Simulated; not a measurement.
# VK3O8C, r2SCAN: a self-consistent calculation at fixed positions

Program: an electronic-structure code (development build), plane waves with its own PAW datasets. The cell is strained, with displaced atoms. It was generated, and needn't be a real material. It carries a charge of +1 e.

## Input

Lengths are in Å, energies in eV and positions fractional. Keys for the starting density, mixing and convergence are left out.

```yaml
crystal:
  lattice:
    - [4.65892709, 4.55304835, 0.06707909]
    - [4.82765237, -4.71638357, -0.01244888]
    - [3.17738805, -0.09543047, -4.80774755]
  atoms:
    - { symbol: V, position: [0.41709065, 0.41295203, 0.79941292] }
    - { symbol: K, position: [0.00400462, 0.01027212, 0.70840091] }
    - { symbol: K, position: [0.77069506, 0.33688355, 0.16100136] }
    - { symbol: K, position: [0.33253615, 0.78055858, 0.15481527] }
    - { symbol: O, position: [0.30928038, 0.31025698, 0.13079963] }
    - { symbol: O, position: [0.66451781, 0.66071439, 0.73272131] }
    - { symbol: O, position: [0.66154309, 0.66439441, 0.33528471] }
    - { symbol: O, position: [0.92850725, 0.92654021, 0.30409973] }
    - { symbol: O, position: [0.44202014, 0.17010187, 0.69934058] }
    - { symbol: O, position: [0.16752987, 0.44379507, 0.69800536] }
    - { symbol: O, position: [0.65294362, 0.23625932, 0.73034116] }
    - { symbol: O, position: [0.2320318, 0.64420174, 0.72639993] }
    - { symbol: C, position: [0.7562743, 0.75191579, 0.44732863] }
kpoints:
  mp_grid: { grid: [3, 3, 4], shift: [0.5, 0.0, 0.0] }
magnetization:
  spin_polarized: false
scf:
  occupations: { method: fermi_dirac }
  lower_state_search: "off"
hamiltonian:
  pseudopotentials: { kind: paw }
  xc: r2scan
total_charge: 1
basis:
  ecutwfc: 500
```

## Result

- Free energy: -12349.2207 eV per cell, -949.9401 eV per atom (its zero depends on the PAW datasets)
- Energy extrapolated to zero smearing: -12349.1070 eV per cell
- Valence electrons: 91
- k-points at the start of the run: 19
- Spin: not polarised

Electrons near each atom are the smooth valence density's integral over a sphere (radii in Å: V 1.40, K 1.40, O 0.95, C 1.06). The spheres may overlap, only waves up to 11 Å⁻¹ are summed, and the values aren't ionic charges.

| Atom | Electrons |
|---|---|
| V 1 | 13.99 |
| K 2 | 7.79 |
| K 3 | 7.82 |
| K 4 | 7.82 |
| O 5 | 5.70 |
| O 6 | 5.80 |
| O 7 | 5.85 |
| O 8 | 5.75 |
| O 9 | 5.54 |
| O 10 | 5.57 |
| O 11 | 5.54 |
| O 12 | 5.56 |
| C 13 | 5.12 |

Long-wave Fourier components of the smooth valence density, as the integral over the cell of the density times exp(-iG·r), in electrons:

| h k l | d, Å | Re | Im |
|---|---|---|---|
| 0 1 0 | 6.091 | -12.9 | -3.13 |
| 1 0 0 | 5.971 | -12.6 | -2.46 |
| 0 1 1 | 4.961 | 6.77 | -17.3 |
| 0 0 1 | 4.825 | -0.09 | 16.3 |
| 1 0 1 | 4.807 | 5.46 | -16.8 |
| 1 -1 0 | 4.632 | 18.2 | -0.61 |
| 1 1 1 | 4.502 | -13.8 | 1.82 |
| 1 1 0 | 3.972 | 12.3 | 11.6 |
| 1 -1 -1 | 3.371 | -5.87 | -5.39 |
| 1 -1 1 | 3.313 | -6.49 | 4.61 |
| 0 2 1 | 3.293 | 7.89 | 21.8 |
| 1 0 -1 | 3.183 | -14.6 | 0.09 |
| 0 1 -1 | 3.176 | -14.6 | 0.64 |
| 2 0 1 | 3.167 | 6.57 | 20.7 |

This state isn't known to be the ground state.
